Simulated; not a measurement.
# NdSe, PBE +U with spin-orbit coupling: a self-consistent calculation at fixed positions

Program: an electronic-structure code (development build), plane waves with its own PAW datasets. The cell is a known structure type with other elements put in, at an estimated volume. It was generated, and needn't be a real material.

## Input

Lengths are in Å, energies in eV and positions fractional. Keys for the starting density, mixing and convergence are left out.

```yaml
crystal:
  lattice:
    - [0.0, 3.05730055, 3.05730055]
    - [3.05730055, 0.0, 3.05730055]
    - [3.05730055, 3.05730055, 0.0]
  atoms:
    - { symbol: Nd, position: [0.014948083, 0.042586035, 0.98473313] }
    - { symbol: Se, position: [0.494326781, 0.499655714, 0.505375806] }
kpoints:
  mp_grid: { grid: [5, 5, 5], shift: [0.0, 0.0, 0.0] }
magnetization:
  noncollinear: true
  spin_orbit: true
scf:
  occupations: { method: gaussian, width: 0.0153 }
hamiltonian:
  pseudopotentials: { kind: paw_fr }
  xc: pbe
  hubbard:
    projectors: all-electron-ortho-atomic
    sites: [{ species: Nd, l: f, u_eff: 4.06 }]
basis:
  ecutwfc: 420
```

## Result

- Free energy: -12808.3460 eV per cell, -6404.1730 eV per atom (its zero depends on the PAW datasets)
- Energy extrapolated to zero smearing: -12808.3459 eV per cell
- Valence electrons: 30
- k-points at the start of the run: 39
- Spin: spinor wavefunctions, with every site's spin moment under 0.01 μB

Electrons near each atom are the smooth valence density's integral over a sphere (radii in Å: Nd 1.40, Se 1.40). The spheres may overlap, only waves up to 11 Å⁻¹ are summed, and the values aren't ionic charges.

| Atom | Electrons |
|---|---|
| Nd 1 | 11.60 |
| Se 2 | 15.11 |

Eigenvalues of the Hubbard occupation matrices (spin and orbital together):

- Nd 1 4f: 0.00 0.00 0.00 0.00 0.01 0.01 0.01 0.01 0.01 0.01 0.88 0.88 0.96 0.96

Long-wave Fourier components of the smooth valence density, as the integral over the cell of the density times exp(-iG·r), in electrons:

| h k l | d, Å | Re | Im |
|---|---|---|---|
| 0 1 0 | 3.530 | -4.39 | -2.14 |
| 1 0 0 | 3.530 | -4.13 | -1.18 |
| 0 0 1 | 3.530 | -4.14 | 1.17 |
| 1 1 1 | 3.530 | -4.38 | -2.15 |
| 0 1 1 | 3.057 | 17.8 | -1.51 |
| 1 0 1 | 3.057 | 17.9 | 0.03 |
| 1 1 0 | 3.057 | 17.4 | -1.98 |
| 0 1 -1 | 2.162 | 12.0 | -1.09 |
| 1 0 -1 | 2.162 | 12.2 | -0.16 |
| 1 1 2 | 2.162 | 12.3 | -0.92 |
| 1 2 1 | 2.162 | 11.8 | -1.94 |
| 1 -1 0 | 2.162 | 12.3 | 0.97 |
| 2 1 1 | 2.162 | 12.0 | -1.05 |
| 0 1 2 | 1.844 | -4.43 | 0.27 |

A later search on this cell and these settings reached a state 1124 meV per atom lower, so the state above isn't the ground state. An open f shell has many self-consistent states, and a run often ends in a higher one.
